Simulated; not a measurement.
# BaY2NiO4, a composed functional: a self-consistent calculation at fixed positions

Program: an electronic-structure code (development build), plane waves with its own PAW datasets. The cell is a crystal's, with a point defect. It was generated, and needn't be a real material.

## Input

Lengths are in Å, energies in eV and positions fractional. Keys for the starting density, mixing and convergence are left out.

```yaml
crystal:
  lattice:
    - [0.131251, 5.860706, 0.030871]
    - [3.948477, 0.085686, -0.036057]
    - [2.094141, 2.942858, -5.627874]
  atoms:
    - { symbol: Ba, position: [0.477846, 0.993582, 0.005628] }
    - { symbol: "Y", position: [0.201289, 0.23823, 0.602552] }
    - { symbol: "Y", position: [0.771155, 0.77775, 0.390916] }
    - { symbol: Ni, position: [0.994188, 0.497803, 0.962223] }
    - { symbol: O, position: [0.417768, 0.668505, 0.661725] }
    - { symbol: O, position: [0.86889, 0.655167, 0.726207] }
    - { symbol: O, position: [0.62966, 0.336337, 0.265466] }
    - { symbol: O, position: [0.007449, 0.977536, 0.99931] }
kpoints:
  mp_grid: { grid: [4, 5, 3], shift: [0.0, 0.0, 0.0] }
magnetization:
  spin_polarized: false
scf:
  occupations: { method: fermi_dirac }
  lower_state_search: "off"
hamiltonian:
  pseudopotentials: { kind: paw }
  xc: { exchange: { rpw86: 0.39, slater: 0.61 }, correlation: lyp }
basis:
  ecutwfc: 420
```

## Result

- Free energy: -21402.4805 eV per cell, -2675.3101 eV per atom (its zero depends on the PAW datasets)
- Energy extrapolated to zero smearing: -21402.4054 eV per cell
- Valence electrons: 74
- k-points at the start of the run: 31
- Spin: not polarised

Electrons near each atom are the smooth valence density's integral over a sphere (radii in Å: Ba 1.40, Y 1.40, Ni 1.38, O 0.95). The spheres may overlap, only waves up to 11 Å⁻¹ are summed, and the values aren't ionic charges.

| Atom | Electrons |
|---|---|
| Ba 1 | 7.36 |
| Y 2 | 8.92 |
| Y 3 | 9.19 |
| Ni 4 | 18.01 |
| O 5 | 5.67 |
| O 6 | 5.58 |
| O 7 | 5.60 |
| O 8 | 5.72 |

Long-wave Fourier components of the smooth valence density, as its integral over the cell times exp(-iG·r), in electrons:

| h k l | d, Å | Re | Im |
|---|---|---|---|
| 0 0 1 | 5.624 | 10.9 | 8.06 |
| 1 0 0 | 5.219 | 13.9 | 5.10 |
| 1 0 1 | 5.171 | 26.2 | 7.96 |
| 0 1 1 | 3.745 | -8.19 | -8.03 |
| 0 1 0 | 3.701 | -11.5 | 4.87 |
| 1 1 1 | 3.341 | -1.18 | -8.23 |
| 1 -1 0 | 3.207 | -2.17 | -4.34 |
| 1 0 -1 | 3.174 | 6.01 | -6.74 |
| 1 0 2 | 3.142 | 3.28 | 1.60 |
| 2 0 1 | 2.928 | 16.9 | 5.89 |
| 1 1 2 | 2.885 | -19.6 | -8.82 |
| 1 1 0 | 2.860 | -17.8 | -1.82 |
| 1 -1 -1 | 2.812 | -15.0 | -2.58 |
| 0 0 2 | 2.812 | 11.0 | 1.62 |

This state isn't known to be the ground state.
